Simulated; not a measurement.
# SnMnF6, r2SCAN: a self-consistent calculation at fixed positions

Program: an electronic-structure code (development build), plane waves with its own PAW datasets. The cell is strained, with displaced atoms. It was generated, and needn't be a real material.

## Input

Lengths are in Å, energies in eV and positions fractional. Keys for the starting density, mixing and convergence are left out.

```yaml
crystal:
  lattice:
    - [2.71473, 4.76253, -0.002399]
    - [-2.764396, 4.791205, -0.039835]
    - [0.049161, -3.205816, 4.801861]
  atoms:
    - { symbol: Sn, position: [0.006855, 0.99078, 0.986548] }
    - { symbol: Mn, position: [0.509344, 0.50616, 0.497739] }
    - { symbol: F, position: [0.430957, 0.794617, 0.242974] }
    - { symbol: F, position: [0.994621, 0.428267, 0.217013] }
    - { symbol: F, position: [0.820182, 0.011987, 0.256525] }
    - { symbol: F, position: [0.606353, 0.177674, 0.787423] }
    - { symbol: F, position: [0.022232, 0.556194, 0.757652] }
    - { symbol: F, position: [0.168424, 0.982675, 0.743315] }
kpoints:
  mp_grid: { grid: [4, 4, 4], shift: [0.5, 0.5, 0.0] }
magnetization:
  spin_polarized: false
scf:
  occupations: { method: fermi_dirac }
  lower_state_search: "off"
hamiltonian:
  pseudopotentials: { kind: paw }
  xc: r2scan
basis:
  ecutwfc: 500
```

## Result

- Free energy: -14797.5907 eV per cell, -1849.6988 eV per atom (its zero depends on the PAW datasets)
- Energy extrapolated to zero smearing: -14797.4584 eV per cell
- Valence electrons: 71
- k-points at the start of the run: 32
- Spin: not polarised

Electrons near each atom are the smooth valence density's integral over a sphere (radii in Å: Sn 1.40, Mn 1.40, F 0.96). The spheres may overlap, only waves up to 11 Å⁻¹ are summed, and the values aren't ionic charges.

| Atom | Electrons |
|---|---|
| Sn 1 | 12.45 |
| Mn 2 | 13.28 |
| F 3 | 6.66 |
| F 4 | 6.66 |
| F 5 | 6.65 |
| F 6 | 6.74 |
| F 7 | 6.67 |
| F 8 | 6.71 |

Long-wave Fourier components of the smooth valence density, as its integral over the cell times exp(-iG·r), in electrons:

| h k l | d, Å | Re | Im |
|---|---|---|---|
| 0 0 1 | 4.787 | 1.07 | 0.62 |
| 1 1 -1 | 4.544 | 4.41 | 0.55 |
| 0 1 0 | 4.508 | 3.66 | 1.08 |
| 1 0 0 | 4.504 | 5.92 | 1.10 |
| 0 1 -1 | 4.005 | 14.5 | -2.96 |
| 1 1 0 | 3.961 | 19.0 | -0.64 |
| 1 0 -1 | 3.938 | 15.2 | -2.62 |
| 1 1 -2 | 2.882 | 23.8 | -4.27 |
| 1 0 1 | 2.870 | 22.6 | 1.74 |
| 0 1 1 | 2.847 | 21.1 | 0.05 |
| 1 2 -1 | 2.765 | 4.72 | -1.40 |
| 2 1 -1 | 2.741 | 4.08 | -3.45 |
| 1 -1 0 | 2.739 | 3.00 | 1.83 |
| 0 1 -2 | 2.479 | -8.24 | -2.98 |

This state isn't known to be the ground state.
